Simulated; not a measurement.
# As2Ag2K2, r2SCAN: a self-consistent calculation at fixed positions

Program: an electronic-structure code (development build), plane waves with its own PAW datasets. The cell is a known structure type with other elements put in, then strained and with its atoms displaced. It was generated, and needn't be a real material.

## Input

Lengths are in Å, energies in eV and positions fractional. Keys for the starting density, mixing and convergence are left out.

```yaml
crystal:
  lattice:
    - [4.655219, 0.066673, -0.090282]
    - [-2.269869, 4.066085, 0.303556]
    - [-0.174105, 0.575437, 9.108445]
  atoms:
    - { symbol: As, position: [0.298907, 0.605678, 0.252993] }
    - { symbol: As, position: [0.615439, 0.325283, 0.730573] }
    - { symbol: Ag, position: [0.341267, 0.713654, 0.754521] }
    - { symbol: Ag, position: [0.684707, 0.350019, 0.27284] }
    - { symbol: K, position: [0.039226, 0.080601, 0.007113] }
    - { symbol: K, position: [0.955933, 0.973548, 0.486838] }
kpoints:
  mp_grid: { grid: [5, 5, 2], shift: [0.0, 0.0, 0.0] }
magnetization:
  spin_polarized: false
scf:
  occupations: { method: cold, width: 0.0473 }
  lower_state_search: "off"
hamiltonian:
  pseudopotentials: { kind: paw }
  xc: r2scan
basis:
  ecutwfc: 500
```

## Result

- Free energy: -28022.5108 eV per cell, -4670.4185 eV per atom (its zero depends on the PAW datasets)
- Energy extrapolated to zero smearing: -28022.5094 eV per cell
- Valence electrons: 86
- k-points at the start of the run: 26
- Spin: not polarised

Electrons near each atom are the smooth valence density's integral over a sphere (radii in Å: As 1.40, Ag 1.40, K 1.40). The spheres may overlap, only waves up to 11 Å⁻¹ are summed, and the values aren't ionic charges.

| Atom | Electrons |
|---|---|
| As 1 | 13.97 |
| As 2 | 13.92 |
| Ag 3 | 18.02 |
| Ag 4 | 18.06 |
| K 5 | 7.84 |
| K 6 | 7.88 |

Long-wave Fourier components of the smooth valence density, as the integral over the cell of the density times exp(-iG·r), in electrons:

| h k l | d, Å | Re | Im |
|---|---|---|---|
| 0 0 1 | 9.049 | -4.08 | -0.97 |
| 0 0 2 | 4.524 | -41.9 | 3.30 |
| 1 0 0 | 4.096 | -14.5 | -2.13 |
| 0 1 0 | 4.073 | -15.4 | -2.77 |
| 1 -1 0 | 3.984 | -12.8 | -0.20 |
| 0 1 1 | 3.904 | -7.35 | 7.71 |
| 1 -1 -1 | 3.785 | 1.84 | 6.50 |
| 1 0 1 | 3.770 | 8.62 | -14.0 |
| 1 0 -1 | 3.694 | -5.06 | 1.85 |
| 0 1 -1 | 3.550 | 9.55 | -8.70 |
| 1 -1 1 | 3.522 | 0.19 | 1.68 |
| 0 1 2 | 3.238 | 32.8 | -2.80 |
| 1 -1 -2 | 3.146 | 31.8 | 4.85 |
| 1 0 2 | 3.079 | 31.1 | 2.99 |

This state isn't known to be the ground state.
